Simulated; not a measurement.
# Br, B3LYP: a self-consistent calculation at fixed positions

Program: an electronic-structure code (development build), plane waves with its own PAW datasets. The system is an isolated atom, molecule or cluster in a periodic box.

## Input

Lengths are in Å, energies in eV and positions fractional. Keys for the starting density, mixing and convergence are left out.

```yaml
crystal:
  lattice:
    - [9.679797, 0.0, 0.0]
    - [0.0, 9.271965, 0.0]
    - [0.0, 0.0, 9.374114]
  atoms:
    - { symbol: Br, position: [0.5, 0.5, 0.5], spin: 1.0 }
kpoints:
  mp_grid: { grid: [1, 1, 1], shift: [0, 0, 0] }
magnetization:
  spin_polarized: true
scf:
  occupations: { method: fermi_dirac }
hamiltonian:
  pseudopotentials: { kind: paw }
  xc: b3lyp
basis:
  ecutwfc: 420
```

## Result

- Free energy: -2792.8671 eV per cell, -2792.8671 eV per atom (its zero depends on the PAW datasets)
- Energy extrapolated to zero smearing: -2792.8670 eV per cell
- Valence electrons: 7
- k-points at the start of the run: 1
- Spin: collinear
- Total spin moment of the cell: about 1.0 μB

Electrons near each atom are the smooth valence density's integral over a sphere (radii in Å: Br 1.40). The spheres may overlap, only waves up to 11 Å⁻¹ are summed, and the values aren't ionic charges. The spin moments are the program's own, from other spheres that don't overlap.

| Atom | Electrons | Spin moment, μB |
|---|---|---|
| Br 1 | 5.70 | 1.00 |

Long-wave Fourier components of the smooth valence density, as its integral over the cell times exp(-iG·r), in electrons:

| h k l | d, Å | Re | Im |
|---|---|---|---|
| 1 0 0 | 9.680 | -6.38 | 0.00 |
| 0 0 1 | 9.374 | -6.35 | 0.00 |
| 0 1 0 | 9.272 | -6.35 | 0.00 |
| 1 0 1 | 6.734 | 5.85 | 0.00 |
| 1 0 -1 | 6.734 | 5.74 | 0.00 |
| 1 1 0 | 6.696 | 5.73 | 0.00 |
| 1 -1 0 | 6.696 | 5.85 | 0.00 |
| 0 1 1 | 6.592 | 5.69 | 0.00 |
| 0 1 -1 | 6.592 | 5.84 | 0.00 |
| 1 1 1 | 5.449 | -5.19 | 0.00 |
| 1 1 -1 | 5.449 | -5.22 | 0.00 |
| 1 -1 1 | 5.449 | -5.45 | 0.00 |
| 1 -1 -1 | 5.449 | -5.20 | 0.00 |
| 2 0 0 | 4.840 | 4.86 | 0.00 |

This state isn't known to be the ground state.
